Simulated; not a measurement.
# Fe2As4, PBE0: a self-consistent calculation at fixed positions

Program: an electronic-structure code (development build), plane waves with its own PAW datasets. The cell matches entry 9012569 of the Crystallography Open Database, at 1.022 times its volume per atom.

## Input

Lengths are in Å, energies in eV and positions fractional. Keys for the starting density, mixing and convergence are left out.

```yaml
crystal:
  lattice:
    - [5.33987229, 0.0, 0.0]
    - [0.0, 6.02945344, 0.0]
    - [0.0, 0.0, 2.9031709]
  atoms:
    - { symbol: Fe, position: [0.0, 0.0, 0.0], spin: 4.0 }
    - { symbol: Fe, position: [0.5, 0.5, 0.5], spin: -4.0 }
    - { symbol: As, position: [0.1763, 0.3624, 0.0], spin: 0.0 }
    - { symbol: As, position: [0.8237, 0.6376, 0.0], spin: 0.0 }
    - { symbol: As, position: [0.6763, 0.1376, 0.5], spin: 0.0 }
    - { symbol: As, position: [0.3237, 0.8624, 0.5], spin: 0.0 }
kpoints:
  mp_grid: { grid: [4, 3, 6], shift: [0, 0, 0] }
magnetization:
  spin_polarized: true
scf:
  occupations: { method: fermi_dirac }
hamiltonian:
  pseudopotentials: { kind: paw }
  xc: pbe0
basis:
  ecutwfc: 420
```

## Result

- Free energy: -28387.3778 eV per cell, -4731.2296 eV per atom (its zero depends on the PAW datasets)
- Energy extrapolated to zero smearing: -28387.3715 eV per cell
- Valence electrons: 92
- k-points at the start of the run: 28
- Spin: collinear
- Total spin moment of the cell: about 0.0 μB

Electrons near each atom are the smooth valence density's integral over a sphere (radii in Å: Fe 1.40, As 1.40). The spheres may overlap, only waves up to 11 Å⁻¹ are summed, and the values aren't ionic charges. The spin moments are the program's own, from other spheres that don't overlap.

| Atom | Electrons | Spin moment, μB |
|---|---|---|
| Fe 1 | 16.14 | 2.08 |
| Fe 2 | 16.14 | -2.08 |
| As 3 | 14.23 | 0.03 |
| As 4 | 14.23 | 0.03 |
| As 5 | 14.23 | -0.03 |
| As 6 | 14.23 | -0.03 |

Long-wave Fourier components of the smooth valence density, as its integral over the cell times exp(-iG·r), in electrons:

| h k l | d, Å | Re | Im |
|---|---|---|---|
| 1 1 0 | 3.998 | 12.6 | 0.00 |
| 1 -1 0 | 3.998 | 12.6 | 0.00 |
| 0 2 0 | 3.015 | 16.6 | 0.00 |
| 2 0 0 | 2.670 | -1.04 | 0.00 |
| 1 2 0 | 2.625 | 32.2 | 0.00 |
| 1 -2 0 | 2.625 | -32.2 | 0.00 |
| 0 1 1 | 2.616 | -2.54 | 0.00 |
| 0 1 -1 | 2.616 | -2.54 | 0.00 |
| 1 0 1 | 2.551 | 36.7 | 0.00 |
| 1 0 -1 | 2.551 | 36.7 | 0.00 |
| 2 1 0 | 2.441 | -20.9 | 0.00 |
| 2 -1 0 | 2.441 | 20.9 | 0.00 |
| 1 1 1 | 2.349 | -22.6 | 0.00 |
| 1 1 -1 | 2.349 | -22.6 | 0.00 |

This state isn't known to be the ground state.
